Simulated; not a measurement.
# FeSc3, a composed functional: a self-consistent calculation at fixed positions

Program: an electronic-structure code (development build), plane waves with its own PAW datasets. The cell is a known structure type with other elements put in, then strained and with its atoms displaced. It was generated, and needn't be a real material.

## Input

Lengths are in Å, energies in eV and positions fractional. Keys for the starting density, mixing and convergence are left out.

```yaml
crystal:
  lattice:
    - [4.186271, -0.022745, -0.065231]
    - [-0.022745, 4.129162, 0.026748]
    - [-0.065231, 0.026748, 4.165882]
  atoms:
    - { symbol: Fe, position: [0.995467, 0.993499, 0.001259], spin: 4.0 }
    - { symbol: Sc, position: [0.000344, 0.491304, 0.478672] }
    - { symbol: Sc, position: [0.490156, 0.995538, 0.496068] }
    - { symbol: Sc, position: [0.499285, 0.493499, 0.997982] }
kpoints:
  mp_grid: { grid: [4, 4, 4], shift: [0, 0, 0] }
magnetization:
  spin_polarized: true
scf:
  occupations: { method: fermi_dirac }
hamiltonian:
  pseudopotentials: { kind: paw }
  xc:
    exchange: pbe
    correlation: pbe
    exx: { coeff: 0.196, omega: 0.228 }
basis:
  ecutwfc: 420
```

## Result

- Free energy: -10885.9510 eV per cell, -2721.4877 eV per atom (its zero depends on the PAW datasets)
- Energy extrapolated to zero smearing: -10885.9132 eV per cell
- Valence electrons: 49
- k-points at the start of the run: 36
- Spin: collinear
- Total spin moment of the cell: about 0.9 μB

Electrons near each atom are the smooth valence density's integral over a sphere (radii in Å: Fe 1.40, Sc 1.40). The spheres may overlap, only waves up to 11 Å⁻¹ are summed, and the values aren't ionic charges. The spin moments are the program's own, from other spheres that don't overlap.

| Atom | Electrons | Spin moment, μB |
|---|---|---|
| Fe 1 | 15.47 | 2.92 |
| Sc 2 | 9.72 | -0.39 |
| Sc 3 | 9.72 | -0.39 |
| Sc 4 | 9.72 | -0.38 |

Long-wave Fourier components of the smooth valence density, as its integral over the cell times exp(-iG·r), in electrons:

| h k l | d, Å | Re | Im |
|---|---|---|---|
| 1 0 0 | 4.185 | 5.33 | -0.17 |
| 0 0 1 | 4.164 | 5.39 | -1.29 |
| 0 1 0 | 4.129 | 5.32 | 0.00 |
| 1 0 -1 | 2.999 | 5.18 | 1.55 |
| 1 -1 0 | 2.955 | 5.12 | -0.22 |
| 0 1 1 | 2.951 | 5.01 | 0.86 |
| 1 1 0 | 2.924 | 5.10 | 0.18 |
| 0 1 -1 | 2.913 | 5.06 | -0.12 |
| 1 0 1 | 2.907 | 5.12 | -0.15 |
| 1 -1 -1 | 2.446 | 25.2 | -1.22 |
| 1 1 -1 | 2.407 | 24.8 | 0.84 |
| 1 1 1 | 2.378 | 24.5 | 2.37 |
| 1 -1 1 | 2.375 | 24.6 | 0.35 |
| 2 0 0 | 2.092 | 21.7 | 1.05 |

This state isn't known to be the ground state.
